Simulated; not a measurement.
# CuF3K, a composed functional: a self-consistent calculation at fixed positions

Program: an electronic-structure code (development build), plane waves with its own PAW datasets. The cell is a known structure type with other elements put in, at an estimated volume. It was generated, and needn't be a real material.

## Input

Lengths are in Å, energies in eV and positions fractional. Keys for the starting density, mixing and convergence are left out.

```yaml
crystal:
  lattice:
    - [4.134691, 0.0, 0.0]
    - [0.0, 4.134691, 0.0]
    - [0.0, 0.0, 4.134691]
  atoms:
    - { symbol: Cu, position: [0.5, 0.5, 0.5], spin: 1.0 }
    - { symbol: F, position: [0.5, 0.5, 0.0], spin: 0.0 }
    - { symbol: F, position: [0.0, 0.5, 0.5], spin: 0.0 }
    - { symbol: F, position: [0.5, 0.0, 0.5], spin: 0.0 }
    - { symbol: K, position: [0.0, 0.0, 0.0], spin: 0.0 }
kpoints:
  mp_grid: { grid: [4, 4, 4], shift: [0, 0, 0] }
magnetization:
  spin_polarized: true
scf:
  occupations: { method: fermi_dirac }
hamiltonian:
  pseudopotentials: { kind: paw }
  xc: { exchange: pbe, correlation: pbe, exx: { coeff: 0.369 } }
basis:
  ecutwfc: 420
```

## Result

- Free energy: -10591.0879 eV per cell, -2118.2176 eV per atom (its zero depends on the PAW datasets)
- Energy extrapolated to zero smearing: -10591.0879 eV per cell
- Valence electrons: 49
- k-points at the start of the run: 10
- Spin: collinear
- Total spin moment of the cell: about 1.0 μB

Electrons near each atom are the smooth valence density's integral over a sphere (radii in Å: Cu 1.40, F 0.96, K 1.40). The spheres may overlap, only waves up to 11 Å⁻¹ are summed, and the values aren't ionic charges. The spin moments are the program's own, from other spheres that don't overlap.

| Atom | Electrons | Spin moment, μB |
|---|---|---|
| Cu 1 | 18.27 | 0.91 |
| F 2 | 6.77 | 0.01 |
| F 3 | 6.77 | 0.01 |
| F 4 | 6.76 | 0.06 |
| K 5 | 7.82 | 0.00 |

Long-wave Fourier components of the smooth valence density, as the integral over the cell of the density times exp(-iG·r), in electrons:

| h k l | d, Å | Re | Im |
|---|---|---|---|
| 0 0 1 | 4.135 | -15.9 | 0.00 |
| 0 1 0 | 4.135 | -16.0 | 0.00 |
| 1 0 0 | 4.135 | -15.9 | 0.00 |
| 0 1 1 | 2.924 | 13.6 | 0.00 |
| 0 1 -1 | 2.924 | 13.6 | 0.00 |
| 1 0 1 | 2.924 | 13.6 | 0.00 |
| 1 0 -1 | 2.924 | 13.6 | 0.00 |
| 1 1 0 | 2.924 | 13.6 | 0.00 |
| 1 -1 0 | 2.924 | 13.6 | 0.00 |
| 1 1 1 | 2.387 | 5.40 | 0.00 |
| 1 1 -1 | 2.387 | 5.40 | 0.00 |
| 1 -1 1 | 2.387 | 5.40 | 0.00 |
| 1 -1 -1 | 2.387 | 5.40 | 0.00 |
| 0 0 2 | 2.067 | 27.2 | 0.00 |

A later search on this cell and these settings reached a state 11 meV per atom lower, so the state above isn't the ground state.
